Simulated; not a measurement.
# O4Ag2K2Na4, r2SCAN: a self-consistent calculation at fixed positions

Program: an electronic-structure code (development build), plane waves with its own PAW datasets. The cell is a known structure type with other elements put in, at an estimated volume, with no exact symmetry. It was generated, and needn't be a real material.

## Input

Lengths are in Å, energies in eV and positions fractional. Keys for the starting density, mixing and convergence are left out.

```yaml
crystal:
  lattice:
    - [10.18492457, 0.04274532, -0.02492599]
    - [0.02280632, 5.45136031, 0.02335811]
    - [-0.00972144, 0.01707466, 3.98835372]
  atoms:
    - { symbol: O, position: [0.138945, 0.750443, 0.02933] }
    - { symbol: O, position: [0.85271, 0.231243, 0.002983] }
    - { symbol: O, position: [0.649617, 0.748227, 0.462347] }
    - { symbol: O, position: [0.356208, 0.283299, 0.48714] }
    - { symbol: Ag, position: [0.000608, 0.99103, 0.967195] }
    - { symbol: Ag, position: [0.498361, 0.488065, 0.506062] }
    - { symbol: K, position: [0.999634, 0.515873, 0.488286] }
    - { symbol: K, position: [0.48885, 0.989903, 0.979797] }
    - { symbol: Na, position: [0.276061, 0.396288, 0.983868] }
    - { symbol: Na, position: [0.742843, 0.60719, 0.985227] }
    - { symbol: Na, position: [0.756687, 0.102596, 0.474974] }
    - { symbol: Na, position: [0.246841, 0.887305, 0.476463] }
kpoints:
  mp_grid: { grid: [2, 4, 5], shift: [0.0, 0.5, 0.0] }
magnetization:
  spin_polarized: false
scf:
  occupations: { method: fermi_dirac }
  lower_state_search: "off"
hamiltonian:
  pseudopotentials: { kind: paw }
  xc: r2scan
basis:
  ecutwfc: 500
```

## Result

- Free energy: -26523.8588 eV per cell, -2210.3216 eV per atom (its zero depends on the PAW datasets)
- Energy extrapolated to zero smearing: -26523.8587 eV per cell
- Valence electrons: 116
- k-points at the start of the run: 20
- Spin: not polarised

Electrons near each atom are the smooth valence density's integral over a sphere (radii in Å: O 0.95, Ag 1.40, K 1.40, Na 1.40). The spheres may overlap, only waves up to 11 Å⁻¹ are summed, and the values aren't ionic charges.

| Atom | Electrons |
|---|---|
| O 1 | 5.65 |
| O 2 | 5.62 |
| O 3 | 5.59 |
| O 4 | 5.71 |
| Ag 5 | 18.42 |
| Ag 6 | 18.50 |
| K 7 | 7.87 |
| K 8 | 7.86 |
| Na 9 | 8.45 |
| Na 10 | 8.39 |
| Na 11 | 8.43 |
| Na 12 | 8.35 |

Long-wave Fourier components of the smooth valence density, as its integral over the cell times exp(-iG·r), in electrons:

| h k l | d, Å | Re | Im |
|---|---|---|---|
| 1 0 0 | 10.185 | -0.98 | -0.33 |
| 0 1 0 | 5.451 | -0.68 | 1.59 |
| 2 0 0 | 5.092 | 10.0 | 3.31 |
| 1 1 0 | 4.823 | 21.2 | 4.45 |
| 1 -1 0 | 4.789 | 20.8 | -1.74 |
| 0 0 1 | 3.988 | -0.17 | 0.41 |
| 2 1 0 | 3.737 | 22.4 | -0.98 |
| 1 0 -1 | 3.720 | 27.0 | -1.32 |
| 1 0 1 | 3.707 | 27.3 | 1.28 |
| 2 -1 0 | 3.706 | -22.5 | -1.23 |
| 3 0 0 | 3.395 | 3.35 | -3.66 |
| 0 1 1 | 3.232 | 18.4 | 1.95 |
| 0 1 -1 | 3.206 | 15.4 | 0.60 |
| 2 0 -1 | 3.147 | 1.93 | -3.48 |

This state isn't known to be the ground state.
